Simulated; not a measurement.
# Ba4Ge4, r2SCAN: a self-consistent calculation at fixed positions

Program: an electronic-structure code (development build), plane waves with its own PAW datasets. The cell is strained, with displaced atoms. It was generated, and needn't be a real material.

## Input

Lengths are in Å, energies in eV and positions fractional. Keys for the starting density, mixing and convergence are left out.

```yaml
crystal:
  lattice:
    - [5.007125, 0.006341, -0.02465]
    - [2.496076, -5.929141, -0.035491]
    - [0.04191, -0.033359, -8.340176]
  atoms:
    - { symbol: Ba, position: [0.14631, 0.71354, 0.375475] }
    - { symbol: Ba, position: [0.066738, 0.73909, 0.883825] }
    - { symbol: Ba, position: [0.844995, 0.31364, 0.128197] }
    - { symbol: Ba, position: [0.82167, 0.287513, 0.61711] }
    - { symbol: Ge, position: [0.449357, 0.133855, 0.367678] }
    - { symbol: Ge, position: [0.423972, 0.160385, 0.880334] }
    - { symbol: Ge, position: [0.541752, 0.910769, 0.130744] }
    - { symbol: Ge, position: [0.628623, 0.848814, 0.626547] }
kpoints:
  mp_grid: { grid: [4, 3, 2], shift: [0.0, 0.0, 0.0] }
magnetization:
  spin_polarized: false
scf:
  occupations: { method: fermi_dirac }
  lower_state_search: "off"
hamiltonian:
  pseudopotentials: { kind: paw }
  xc: r2scan
basis:
  ecutwfc: 500
```

## Result

- Free energy: -41074.2881 eV per cell, -5134.2860 eV per atom (its zero depends on the PAW datasets)
- Energy extrapolated to zero smearing: -41074.2512 eV per cell
- Valence electrons: 96
- k-points at the start of the run: 14
- Spin: not polarised

Electrons near each atom are the smooth valence density's integral over a sphere (radii in Å: Ba 1.40, Ge 1.40). The spheres may overlap, only waves up to 11 Å⁻¹ are summed, and the values aren't ionic charges.

| Atom | Electrons |
|---|---|
| Ba 1 | 7.39 |
| Ba 2 | 7.44 |
| Ba 3 | 7.38 |
| Ba 4 | 7.40 |
| Ge 5 | 13.04 |
| Ge 6 | 12.94 |
| Ge 7 | 13.09 |
| Ge 8 | 12.92 |

Long-wave Fourier components of the smooth valence density, as its integral over the cell times exp(-iG·r), in electrons:

| h k l | d, Å | Re | Im |
|---|---|---|---|
| 0 0 1 | 8.340 | 0.40 | -1.70 |
| 0 1 0 | 5.932 | 26.7 | -2.55 |
| 0 1 1 | 4.852 | -0.51 | -5.54 |
| 0 1 -1 | 4.816 | 3.32 | -0.47 |
| 1 0 0 | 4.617 | -26.0 | 5.69 |
| 1 1 0 | 4.609 | -29.5 | 8.18 |
| 0 0 2 | 4.170 | -0.39 | -0.02 |
| 1 1 1 | 4.055 | -4.53 | -0.58 |
| 1 0 1 | 4.050 | -4.72 | -0.36 |
| 1 0 -1 | 4.029 | 3.90 | -8.09 |
| 1 1 -1 | 4.013 | 0.34 | -0.60 |
| 0 1 2 | 3.424 | 13.7 | -1.28 |
| 0 1 -2 | 3.399 | -15.9 | 0.86 |
| 1 1 2 | 3.111 | -24.6 | 1.42 |

This state isn't known to be the ground state.
